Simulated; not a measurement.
# LaHg, r2SCAN: a self-consistent calculation at fixed positions

Program: an electronic-structure code (development build), plane waves with its own PAW datasets. The cell is a known structure type with other elements put in, at an estimated volume. It was generated, and needn't be a real material.

## Input

Lengths are in Å, energies in eV and positions fractional. Keys for the starting density, mixing and convergence are left out.

```yaml
crystal:
  lattice:
    - [3.854543, 0.0, 0.0]
    - [0.0, 3.854543, 0.0]
    - [0.0, 0.0, 3.854543]
  atoms:
    - { symbol: La, position: [0.0, 0.0, 0.0] }
    - { symbol: Hg, position: [0.5, 0.5, 0.5] }
kpoints:
  mp_grid: { grid: [5, 5, 5], shift: [0.0, 0.0, 0.0] }
magnetization:
  spin_polarized: false
scf:
  occupations: { method: fermi_dirac }
  lower_state_search: "off"
hamiltonian:
  pseudopotentials: { kind: paw }
  xc: r2scan
basis:
  ecutwfc: 500
```

## Result

- Free energy: -20093.6909 eV per cell, -10046.8455 eV per atom (its zero depends on the PAW datasets)
- Energy extrapolated to zero smearing: -20093.6625 eV per cell
- Valence electrons: 31
- k-points at the start of the run: 10
- Spin: not polarised

Electrons near each atom are the smooth valence density's integral over a sphere (radii in Å: La 1.40, Hg 1.40). The spheres may overlap, only waves up to 11 Å⁻¹ are summed, and the values aren't ionic charges.

| Atom | Electrons |
|---|---|
| La 1 | 8.18 |
| Hg 2 | 18.71 |

Long-wave Fourier components of the smooth valence density, as its integral over the cell times exp(-iG·r), in electrons:

| h k l | d, Å | Re | Im |
|---|---|---|---|
| 0 0 1 | 3.854 | -9.29 | 0.00 |
| 0 1 0 | 3.854 | -9.29 | 0.00 |
| 1 0 0 | 3.854 | -9.29 | 0.00 |
| 0 1 1 | 2.726 | 14.7 | 0.00 |
| 0 1 -1 | 2.726 | 14.7 | 0.00 |
| 1 0 1 | 2.726 | 14.7 | 0.00 |
| 1 0 -1 | 2.726 | 14.7 | 0.00 |
| 1 1 0 | 2.726 | 14.7 | 0.00 |
| 1 -1 0 | 2.726 | 14.7 | 0.00 |
| 1 1 1 | 2.225 | -6.86 | 0.00 |
| 1 1 -1 | 2.225 | -6.86 | 0.00 |
| 1 -1 1 | 2.225 | -6.86 | 0.00 |
| 1 -1 -1 | 2.225 | -6.86 | 0.00 |
| 0 0 2 | 1.927 | 8.44 | 0.00 |

This state isn't known to be the ground state.
